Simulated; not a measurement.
# Ag2F8Au2, PBE: a self-consistent calculation at fixed positions

Program: an electronic-structure code (development build), plane waves with its own PAW datasets. The cell is strained, with displaced atoms. It was generated, and needn't be a real material. It carries a charge of +1 e.

## Input

Lengths are in Å, energies in eV and positions fractional. Keys for the starting density, mixing and convergence are left out.

```yaml
crystal:
  lattice:
    - [0.219178, 5.863534, 0.015328]
    - [6.057019, 0.219178, -0.045221]
    - [3.180331, 3.027041, -5.4598]
  atoms:
    - { symbol: Ag, position: [0.233472, 0.292672, 0.50787] }
    - { symbol: Ag, position: [0.757028, 0.778696, 0.480656] }
    - { symbol: F, position: [0.531346, 0.04418, 0.281497] }
    - { symbol: F, position: [0.053883, 0.21798, 0.220648] }
    - { symbol: F, position: [0.201729, 0.756734, 0.219129] }
    - { symbol: F, position: [0.681296, 0.580401, 0.264021] }
    - { symbol: F, position: [0.936379, 0.753268, 0.781588] }
    - { symbol: F, position: [0.476492, 0.966541, 0.750716] }
    - { symbol: F, position: [0.29311, 0.430122, 0.747866] }
    - { symbol: F, position: [0.777158, 0.2693, 0.78962] }
    - { symbol: Au, position: [0.599697, 0.00282, 0.963367] }
    - { symbol: Au, position: [0.037162, 0.506402, 0.972866] }
kpoints:
  mp_grid: { grid: [4, 4, 4], shift: [0.0, 0.5, 0.5] }
magnetization:
  spin_polarized: false
scf:
  occupations: { method: fermi_dirac }
  lower_state_search: "off"
hamiltonian:
  pseudopotentials: { kind: paw }
  xc: pbe
total_charge: 1
basis:
  ecutwfc: 420
```

## Result

- Free energy: -47936.0359 eV per cell, -3994.6697 eV per atom (its zero depends on the PAW datasets)
- Energy extrapolated to zero smearing: -47935.8961 eV per cell
- Valence electrons: 131
- k-points at the start of the run: 32
- Spin: not polarised

Electrons near each atom are the smooth valence density's integral over a sphere (radii in Å: Ag 1.40, F 0.96, Au 1.40). The spheres may overlap, only waves up to 11 Å⁻¹ are summed, and the values aren't ionic charges.

| Atom | Electrons |
|---|---|
| Ag 1 | 17.57 |
| Ag 2 | 17.56 |
| F 3 | 6.56 |
| F 4 | 6.73 |
| F 5 | 6.57 |
| F 6 | 6.55 |
| F 7 | 6.81 |
| F 8 | 6.60 |
| F 9 | 6.69 |
| F 10 | 7.15 |
| Au 11 | 18.87 |
| Au 12 | 18.65 |

Long-wave Fourier components of the smooth valence density, as the integral over the cell of the density times exp(-iG·r), in electrons:

| h k l | d, Å | Re | Im |
|---|---|---|---|
| 0 0 1 | 5.444 | 1.83 | 4.91 |
| 0 1 1 | 5.320 | 6.17 | -1.74 |
| 0 1 0 | 5.250 | 0.63 | 0.93 |
| 1 0 0 | 5.168 | 2.79 | 5.99 |
| 1 0 1 | 5.141 | 3.49 | 4.57 |
| 1 1 1 | 4.368 | -10.3 | -0.34 |
| 1 -1 0 | 4.058 | -6.30 | 16.8 |
| 1 1 2 | 3.418 | -50.3 | 2.70 |
| 1 1 0 | 3.396 | -52.7 | 16.3 |
| 1 -1 -1 | 3.276 | -45.2 | 9.45 |
| 1 -1 1 | 3.231 | -50.4 | -4.65 |
| 0 1 2 | 3.133 | -6.87 | 2.59 |
| 1 0 -1 | 3.093 | 4.99 | 4.28 |
| 0 1 -1 | 3.091 | -3.84 | 1.59 |

This state isn't known to be the ground state.
